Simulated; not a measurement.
# LuCo2B2, HSE06: a self-consistent calculation at fixed positions

Program: an electronic-structure code (development build), plane waves with its own PAW datasets. The cell is a known structure type with other elements put in, then strained and with its atoms displaced. It was generated, and needn't be a real material.

## Input

Lengths are in Å, energies in eV and positions fractional. Keys for the starting density, mixing and convergence are left out.

```yaml
crystal:
  lattice:
    - [0.016507, 3.469248, -0.018372]
    - [3.506252, 0.016507, 0.019131]
    - [1.734355, 1.768829, -4.973062]
  atoms:
    - { symbol: Lu, position: [0.018513, 0.009822, 0.992894] }
    - { symbol: Co, position: [0.780837, 0.22633, 0.508044] }
    - { symbol: Co, position: [0.243102, 0.765099, 0.512289] }
    - { symbol: B, position: [0.372573, 0.373213, 0.244359] }
    - { symbol: B, position: [0.644504, 0.64801, 0.754982] }
kpoints:
  mp_grid: { grid: [4, 4, 2], shift: [0, 0, 0] }
magnetization:
  spin_polarized: false
scf:
  occupations: { method: fermi_dirac }
hamiltonian:
  pseudopotentials: { kind: paw }
  xc: hse06
basis:
  ecutwfc: 420
```

## Result

The hybrid ran on the mesh above. Its free energy and density were then corrected to a 6×5×4 mesh, by adding the change that a PBE run showed between the two meshes.

- Free energy: -25292.6311 eV per cell, -5058.5262 eV per atom (its zero depends on the PAW datasets)
- Valence electrons: 65
- k-points at the start of the run: 20
- Spin: not polarised

Electrons near each atom are the smooth valence density's integral over a sphere (radii in Å: Lu 1.40, Co 1.39, B 1.15). The spheres may overlap, only waves up to 11 Å⁻¹ are summed, and the values aren't ionic charges.

| Atom | Electrons |
|---|---|
| Lu 1 | 22.84 |
| Co 2 | 17.26 |
| Co 3 | 17.24 |
| B 4 | 2.71 |
| B 5 | 2.83 |

Long-wave Fourier components of the smooth valence density, as its integral over the cell times exp(-iG·r), in electrons:

| h k l | d, Å | Re | Im |
|---|---|---|---|
| 0 0 1 | 4.973 | -8.84 | 2.90 |
| 0 1 0 | 3.318 | 19.3 | -0.89 |
| 0 1 1 | 3.295 | 12.1 | -0.02 |
| 1 0 1 | 3.286 | 12.9 | -0.79 |
| 1 0 0 | 3.265 | 19.0 | -2.22 |
| 0 0 2 | 2.486 | 35.5 | -1.56 |
| 1 1 1 | 2.478 | -5.61 | 0.29 |
| 1 -1 0 | 2.454 | -4.87 | 1.44 |
| 0 1 -1 | 2.422 | 13.7 | -1.88 |
| 1 0 2 | 2.410 | 17.8 | -0.88 |
| 0 1 2 | 2.396 | 19.0 | 0.00 |
| 1 0 -1 | 2.384 | 12.8 | -2.38 |
| 1 1 0 | 2.218 | 34.2 | -3.43 |
| 1 1 2 | 2.218 | 34.6 | -4.91 |

This state isn't known to be the ground state.
